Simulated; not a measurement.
# Fe4As4S4, PBE: a self-consistent calculation at fixed positions

Program: an electronic-structure code (development build), plane waves with its own PAW datasets. The cell is strained, with displaced atoms. It was generated, and needn't be a real material.

## Input

Lengths are in Å, energies in eV and positions fractional. Keys for the starting density, mixing and convergence are left out.

```yaml
crystal:
  lattice:
    - [5.629346, 0.029981, 0.012817]
    - [0.029579, 5.591516, -0.003579]
    - [-2.073671, -0.014481, 5.284666]
  atoms:
    - { symbol: Fe, position: [0.291788, 0.991521, 0.309639] }
    - { symbol: Fe, position: [0.700692, 0.494837, 0.209932] }
    - { symbol: Fe, position: [0.736819, 0.007148, 0.736156] }
    - { symbol: Fe, position: [0.297602, 0.523746, 0.787786] }
    - { symbol: As, position: [0.140979, 0.12024, 0.861247] }
    - { symbol: As, position: [0.829308, 0.625133, 0.643044] }
    - { symbol: As, position: [0.862137, 0.864686, 0.117706] }
    - { symbol: As, position: [0.156775, 0.357853, 0.362676] }
    - { symbol: S, position: [0.64807, 0.162514, 0.351211] }
    - { symbol: S, position: [0.344201, 0.648467, 0.183441] }
    - { symbol: S, position: [0.339505, 0.865921, 0.663416] }
    - { symbol: S, position: [0.671637, 0.354777, 0.818521] }
kpoints:
  mp_grid: { grid: [4, 3, 4], shift: [0.5, 0.5, 0.5] }
magnetization:
  spin_polarized: false
scf:
  occupations: { method: fermi_dirac }
  lower_state_search: "off"
hamiltonian:
  pseudopotentials: { kind: paw }
  xc: pbe
basis:
  ecutwfc: 420
```

## Result

- Free energy: -40958.3072 eV per cell, -3413.1923 eV per atom (its zero depends on the PAW datasets)
- Energy extrapolated to zero smearing: -40958.2893 eV per cell
- Valence electrons: 148
- k-points at the start of the run: 24
- Spin: not polarised

Electrons near each atom are the smooth valence density's integral over a sphere (radii in Å: Fe 1.40, As 1.40, S 1.32). The spheres may overlap, only waves up to 11 Å⁻¹ are summed, and the values aren't ionic charges.

| Atom | Electrons |
|---|---|
| Fe 1 | 16.97 |
| Fe 2 | 16.59 |
| Fe 3 | 17.03 |
| Fe 4 | 16.42 |
| As 5 | 14.31 |
| As 6 | 14.39 |
| As 7 | 14.30 |
| As 8 | 14.27 |
| S 9 | 5.68 |
| S 10 | 5.76 |
| S 11 | 5.86 |
| S 12 | 5.83 |

Long-wave Fourier components of the smooth valence density, as its integral over the cell times exp(-iG·r), in electrons:

| h k l | d, Å | Re | Im |
|---|---|---|---|
| 0 1 0 | 5.591 | 0.80 | 1.29 |
| 0 0 1 | 5.289 | 0.56 | 2.64 |
| 1 0 0 | 5.245 | 6.63 | 0.85 |
| 1 0 -1 | 4.667 | 7.06 | 1.78 |
| 0 1 -1 | 3.845 | 6.53 | 0.77 |
| 1 1 0 | 3.843 | -8.83 | -3.01 |
| 0 1 1 | 3.840 | 2.67 | 4.44 |
| 1 -1 0 | 3.807 | 19.7 | -1.24 |
| 1 1 -1 | 3.600 | 38.6 | 1.61 |
| 1 -1 -1 | 3.566 | 40.5 | 1.60 |
| 1 0 1 | 3.190 | -0.82 | 6.32 |
| 1 0 -2 | 2.806 | -34.2 | -0.12 |
| 0 2 0 | 2.796 | 38.2 | -2.40 |
| 2 0 -1 | 2.787 | 7.99 | 4.39 |

This state isn't known to be the ground state.
